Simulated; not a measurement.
# Zn2NaSb2, a composed functional with spin-orbit coupling: a self-consistent calculation at fixed positions

Program: an electronic-structure code (development build), plane waves with its own PAW datasets. The cell is a crystal's, with a point defect. It was generated, and needn't be a real material.

## Input

Lengths are in Å, energies in eV and positions fractional. Keys for the starting density, mixing and convergence are left out.

```yaml
crystal:
  lattice:
    - [4.559584, -0.078399, -0.053996]
    - [-0.078399, 4.591902, -0.026483]
    - [-0.091087, -0.044675, 7.822051]
  atoms:
    - { symbol: Zn, position: [0.745372, 0.271604, 0.510498] }
    - { symbol: Zn, position: [0.284109, 0.763267, 0.482407] }
    - { symbol: Na, position: [0.242992, 0.202368, 0.153947] }
    - { symbol: Sb, position: [0.259902, 0.280421, 0.725515] }
    - { symbol: Sb, position: [0.752303, 0.728178, 0.291039] }
kpoints:
  mp_grid: { grid: [2, 2, 1], shift: [0, 0, 0] }
magnetization:
  noncollinear: true
  spin_orbit: true
scf:
  occupations: { method: fermi_dirac }
hamiltonian:
  pseudopotentials: { kind: paw_fr }
  xc:
    exchange: pbe
    correlation: pbe
    exx: { coeff: 0.234, omega: 0.137 }
basis:
  ecutwfc: 420
```

## Result

The hybrid ran on the mesh above. Its free energy and density were then corrected to a 4×4×3 mesh, by adding the change that a PBE run showed between the two meshes.

- Free energy: -21097.1907 eV per cell, -4219.4381 eV per atom (its zero depends on the PAW datasets)
- Valence electrons: 63
- k-points at the start of the run: 4
- Spin: spinor wavefunctions, with every site's spin moment under 0.01 μB

Electrons near each atom are the smooth valence density's integral over a sphere (radii in Å: Zn 1.40, Na 1.40, Sb 1.40). The spheres may overlap, only waves up to 11 Å⁻¹ are summed, and the values aren't ionic charges.

| Atom | Electrons |
|---|---|
| Zn 1 | 11.00 |
| Zn 2 | 11.01 |
| Na 3 | 8.17 |
| Sb 4 | 13.01 |
| Sb 5 | 13.16 |

Long-wave Fourier components of the smooth valence density, as its integral over the cell times exp(-iG·r), in electrons:

| h k l | d, Å | Re | Im |
|---|---|---|---|
| 0 0 1 | 7.820 | -23.2 | -7.05 |
| 0 1 0 | 4.590 | -2.09 | -7.00 |
| 1 0 0 | 4.557 | -2.66 | -7.23 |
| 0 1 -1 | 3.979 | -14.4 | -2.50 |
| 1 0 -1 | 3.978 | -11.0 | -4.58 |
| 0 1 1 | 3.938 | 19.1 | -7.55 |
| 0 0 2 | 3.910 | -3.44 | -3.87 |
| 1 0 1 | 3.897 | 15.9 | -6.27 |
| 1 -1 0 | 3.291 | 8.21 | -2.27 |
| 1 1 0 | 3.179 | -7.78 | -4.58 |
| 1 -1 -1 | 3.042 | 20.3 | 4.24 |
| 1 -1 1 | 3.024 | 13.1 | -5.21 |
| 1 0 -2 | 3.003 | 8.65 | 3.76 |
| 0 1 -2 | 2.994 | 17.3 | 4.39 |

This state isn't known to be the ground state.
